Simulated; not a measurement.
# FeSmO3, r2SCAN with spin-orbit coupling: a self-consistent calculation at fixed positions

Program: an electronic-structure code (development build), plane waves with its own PAW datasets. The cell is a known structure type with other elements put in, at an estimated volume. It was generated, and needn't be a real material.

## Input

Lengths are in Å, energies in eV and positions fractional. Keys for the starting density, mixing and convergence are left out.

```yaml
crystal:
  lattice:
    - [3.852082, 0.0, 0.0]
    - [0.0, 3.852082, 0.0]
    - [0.0, 0.0, 3.852082]
  atoms:
    - { symbol: Fe, position: [0.5, 0.5, 0.5], spin: 4, spin_axis: [0.0, 0.0, 1.0] }
    - { symbol: Sm, position: [0.0, 0.0, 0.0], spin: -5, spin_axis: [0.0, 0.0, 1.0] }
    - { symbol: O, position: [0.5, 0.5, 0.0] }
    - { symbol: O, position: [0.0, 0.5, 0.5] }
    - { symbol: O, position: [0.5, 0.0, 0.5] }
kpoints:
  mp_grid: { grid: [5, 5, 5], shift: [0.0, 0.0, 0.0] }
magnetization:
  noncollinear: true
  spin_orbit: true
scf:
  occupations: { method: fermi_dirac }
hamiltonian:
  pseudopotentials: { kind: paw_fr }
  xc: r2scan
basis:
  ecutwfc: 500
```

## Result

- Free energy: -14435.8512 eV per cell, -2887.1702 eV per atom (its zero depends on the PAW datasets)
- Energy extrapolated to zero smearing: -14435.7806 eV per cell
- Valence electrons: 50
- k-points at the start of the run: 18
- Spin: spinor wavefunctions
- Total spin moment of the cell: about (0.0, 0.0, -1.2) μB

Electrons near each atom are the smooth valence density's integral over a sphere (radii in Å: Fe 1.40, Sm 1.40, O 0.95). The spheres may overlap, only waves up to 11 Å⁻¹ are summed, and the values aren't ionic charges. The spin moments are the program's own, under a smooth weight round each atom that overlaps its neighbours', so an atom can show some of a neighbour's spin and they needn't add up to the total.

| Atom | Electrons | Spin moment (x, y, z), μB |
|---|---|---|
| Fe 1 | 16.63 | 0.00, 0.00, 3.53 |
| Sm 2 | 13.53 | 0.00, 0.00, -5.12 |
| O 3 | 5.75 | 0.00, 0.00, 0.50 |
| O 4 | 5.75 | 0.00, 0.00, 0.50 |
| O 5 | 5.75 | 0.00, 0.00, 0.50 |

Long-wave Fourier components of the smooth valence density, as its integral over the cell times exp(-iG·r), in electrons:

| h k l | d, Å | Re | Im |
|---|---|---|---|
| 0 0 1 | 3.852 | -7.09 | 0.00 |
| 0 1 0 | 3.852 | -7.09 | 0.00 |
| 1 0 0 | 3.852 | -7.09 | 0.00 |
| 0 1 1 | 2.724 | 14.2 | 0.00 |
| 0 1 -1 | 2.724 | 14.2 | 0.00 |
| 1 0 1 | 2.724 | 14.2 | 0.00 |
| 1 0 -1 | 2.724 | 14.2 | 0.00 |
| 1 1 0 | 2.724 | 14.2 | 0.00 |
| 1 -1 0 | 2.724 | 14.2 | 0.00 |
| 1 1 1 | 2.224 | 7.44 | 0.00 |
| 1 1 -1 | 2.224 | 7.44 | 0.00 |
| 1 -1 1 | 2.224 | 7.44 | 0.00 |
| 1 -1 -1 | 2.224 | 7.44 | 0.00 |
| 0 0 2 | 1.926 | 21.5 | 0.00 |

A later search on this cell and these settings reached a state 7.4 meV per atom lower, so the state above isn't the ground state. An open f shell has many self-consistent states, and a run often ends in a higher one.
